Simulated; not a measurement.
# I3BiBe2, a composed functional: a self-consistent calculation at fixed positions

Program: an electronic-structure code (development build), plane waves with its own PAW datasets. The cell is a crystal's, with a point defect. It was generated, and needn't be a real material.

## Input

Lengths are in Å, energies in eV and positions fractional. Keys for the starting density, mixing and convergence are left out.

```yaml
crystal:
  lattice:
    - [0.1123, 0.015737, 6.015]
    - [5.950355, -0.055584, 0.112114]
    - [2.866829, 5.440178, -2.936689]
  atoms:
    - { symbol: I, position: [0.110102, 0.111909, 0.249036] }
    - { symbol: Bi, position: [0.868779, 0.877047, 0.774588] }
    - { symbol: I, position: [0.385708, 0.356778, 0.770523] }
    - { symbol: I, position: [0.616516, 0.665169, 0.220303] }
    - { symbol: Be, position: [0.245343, 0.005957, 0.983485] }
    - { symbol: Be, position: [0.751152, 0.979075, 0.020475] }
kpoints:
  mp_grid: { grid: [4, 4, 4], shift: [0.5, 0.0, 0.0] }
magnetization:
  spin_polarized: false
scf:
  occupations: { method: gaussian, width: 0.04 }
  lower_state_search: "off"
hamiltonian:
  pseudopotentials: { kind: paw }
  xc:
    exchange: { pbe: { weight: 1.0, kappa: 0.983, mu: 0.1155 } }
    correlation: lda
total_charge: 1
basis:
  ecutwfc: 420
```

## Result

- Free energy: -34930.0145 eV per cell, -5821.6691 eV per atom (its zero depends on the PAW datasets)
- Energy extrapolated to zero smearing: -34930.0096 eV per cell
- Valence electrons: 69
- k-points at the start of the run: 32
- Spin: not polarised

Electrons near each atom are the smooth valence density's integral over a sphere (radii in Å: I 1.40, Bi 1.40, Be 1.31). The spheres may overlap, only waves up to 11 Å⁻¹ are summed, and the values aren't ionic charges.

| Atom | Electrons |
|---|---|
| I 1 | 15.05 |
| Bi 2 | 12.76 |
| I 3 | 15.07 |
| I 4 | 15.13 |
| Be 5 | 1.83 |
| Be 6 | 2.09 |

Long-wave Fourier components of the smooth valence density, as its integral over the cell times exp(-iG·r), in electrons:

| h k l | d, Å | Re | Im |
|---|---|---|---|
| 0 0 1 | 5.475 | 9.03 | -2.25 |
| 1 0 0 | 5.283 | -2.20 | -0.23 |
| 0 1 0 | 5.268 | 5.87 | 0.40 |
| 1 0 -1 | 5.257 | -3.20 | 5.06 |
| 0 1 1 | 5.184 | 7.01 | -2.00 |
| 1 1 0 | 4.309 | -1.34 | -1.91 |
| 1 -1 -1 | 4.150 | -0.17 | 2.48 |
| 1 1 -1 | 3.402 | 41.0 | 1.26 |
| 1 1 1 | 3.371 | -41.5 | 0.17 |
| 1 -1 0 | 3.335 | 41.4 | 1.94 |
| 1 -1 -2 | 3.280 | -40.6 | -3.00 |
| 0 1 -1 | 3.138 | -4.09 | 4.66 |
| 1 0 1 | 3.128 | -0.35 | -1.28 |
| 1 0 -2 | 3.112 | -1.14 | -1.36 |

This state isn't known to be the ground state.
